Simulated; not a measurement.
# YGe2Al2, HSE06: a self-consistent calculation at fixed positions

Program: an electronic-structure code (development build), plane waves with its own PAW datasets. The cell is strained, with displaced atoms. It was generated, and needn't be a real material.

## Input

Lengths are in Å, energies in eV and positions fractional. Keys for the starting density, mixing and convergence are left out.

```yaml
crystal:
  lattice:
    - [4.152095, 0.009274, 0.011034]
    - [-2.068016, 3.515022, -0.021021]
    - [0.017578, -0.02852, 6.737178]
  atoms:
    - { symbol: "Y", position: [0.026938, 0.994571, 0.027811] }
    - { symbol: Ge, position: [0.31828, 0.668143, 0.245187] }
    - { symbol: Ge, position: [0.6253, 0.310882, 0.778879] }
    - { symbol: Al, position: [0.307097, 0.686489, 0.603457] }
    - { symbol: Al, position: [0.739602, 0.375796, 0.368473] }
kpoints:
  mp_grid: { grid: [3, 3, 2], shift: [0, 0, 0] }
magnetization:
  spin_polarized: false
scf:
  occupations: { method: cold, width: 0.0784 }
hamiltonian:
  pseudopotentials: { kind: paw }
  xc: hse06
basis:
  ecutwfc: 420
```

## Result

The hybrid ran on the mesh above. Its free energy and density were then corrected to a 5×5×3 mesh, by adding the change that a PBE run showed between the two meshes.

- Free energy: -13519.5000 eV per cell, -2703.9000 eV per atom (its zero depends on the PAW datasets)
- Valence electrons: 45
- k-points at the start of the run: 10
- Spin: not polarised

Electrons near each atom are the smooth valence density's integral over a sphere (radii in Å: Y 1.40, Ge 1.40, Al 1.40). The spheres may overlap, only waves up to 11 Å⁻¹ are summed, and the values aren't ionic charges.

| Atom | Electrons |
|---|---|
| Y 1 | 8.97 |
| Ge 2 | 13.48 |
| Ge 3 | 13.15 |
| Al 4 | 2.18 |
| Al 5 | 2.28 |

Long-wave Fourier components of the smooth valence density, as its integral over the cell times exp(-iG·r), in electrons:

| h k l | d, Å | Re | Im |
|---|---|---|---|
| 0 0 1 | 6.737 | 8.56 | -2.09 |
| 1 0 0 | 3.583 | -6.09 | -3.18 |
| 1 -1 0 | 3.569 | -5.57 | -2.51 |
| 0 1 0 | 3.519 | -3.94 | -0.21 |
| 0 0 2 | 3.369 | -14.4 | 1.04 |
| 1 -1 1 | 3.166 | 21.5 | -1.46 |
| 1 0 1 | 3.164 | -11.4 | -3.76 |
| 1 0 -1 | 3.163 | 19.6 | 4.04 |
| 1 -1 -1 | 3.142 | -11.3 | -3.67 |
| 0 1 -1 | 3.131 | -12.2 | -1.87 |
| 0 1 1 | 3.108 | 22.1 | -0.87 |
| 1 -1 2 | 2.461 | 14.8 | -2.53 |
| 1 0 2 | 2.454 | 9.91 | -1.81 |
| 1 0 -2 | 2.454 | 15.8 | 4.66 |

This state isn't known to be the ground state.
